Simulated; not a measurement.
# W4Hf2, PBE: a self-consistent calculation at fixed positions

Program: an electronic-structure code (development build), plane waves with its own PAW datasets. The cell is strained, with displaced atoms. It was generated, and needn't be a real material.

## Input

Lengths are in Å, energies in eV and positions fractional. Keys for the starting density, mixing and convergence are left out.

```yaml
crystal:
  lattice:
    - [-0.134675, 3.976422, 3.998204]
    - [3.817241, -0.001782, 3.865311]
    - [3.839536, 3.865823, -0.024076]
  atoms:
    - { symbol: W, position: [0.638105, 0.601359, 0.635888] }
    - { symbol: W, position: [0.094047, 0.656397, 0.632344] }
    - { symbol: W, position: [0.623568, 0.611731, 0.138993] }
    - { symbol: W, position: [0.645065, 0.124733, 0.60233] }
    - { symbol: Hf, position: [0.993443, 0.997295, 0.01117] }
    - { symbol: Hf, position: [0.241493, 0.257576, 0.261872] }
kpoints:
  mp_grid: { grid: [4, 4, 4], shift: [0.0, 0.0, 0.0] }
magnetization:
  spin_polarized: false
scf:
  occupations: { method: fermi_dirac }
  lower_state_search: "off"
hamiltonian:
  pseudopotentials: { kind: paw }
  xc: pbe
basis:
  ecutwfc: 420
```

## Result

- Free energy: -72981.9113 eV per cell, -12163.6519 eV per atom (its zero depends on the PAW datasets)
- Energy extrapolated to zero smearing: -72981.8723 eV per cell
- Valence electrons: 108
- k-points at the start of the run: 36
- Spin: not polarised

Electrons near each atom are the smooth valence density's integral over a sphere (radii in Å: W 1.40, Hf 1.40). The spheres may overlap, only waves up to 11 Å⁻¹ are summed, and the values aren't ionic charges.

| Atom | Electrons |
|---|---|
| W 1 | 12.48 |
| W 2 | 12.44 |
| W 3 | 12.48 |
| W 4 | 12.55 |
| Hf 5 | 23.79 |
| Hf 6 | 23.77 |

Long-wave Fourier components of the smooth valence density, as its integral over the cell times exp(-iG·r), in electrons:

| h k l | d, Å | Re | Im |
|---|---|---|---|
| 1 0 0 | 4.672 | 10.7 | -2.72 |
| 0 0 1 | 4.500 | 4.26 | -9.04 |
| 0 1 0 | 4.467 | 5.68 | -6.80 |
| 1 1 1 | 4.463 | 7.98 | 6.57 |
| 1 1 0 | 3.940 | 2.70 | 1.06 |
| 1 0 1 | 3.920 | -1.93 | -0.19 |
| 0 1 1 | 3.892 | -2.72 | 1.59 |
| 1 0 -1 | 2.825 | 33.0 | -0.28 |
| 2 1 1 | 2.817 | 33.2 | -0.89 |
| 1 -1 0 | 2.801 | 33.3 | -1.74 |
| 0 1 -1 | 2.742 | 32.4 | 2.05 |
| 1 1 2 | 2.724 | 32.1 | -2.21 |
| 1 2 1 | 2.716 | 32.0 | -3.85 |
| 2 1 0 | 2.423 | 19.4 | 25.9 |

This state isn't known to be the ground state.
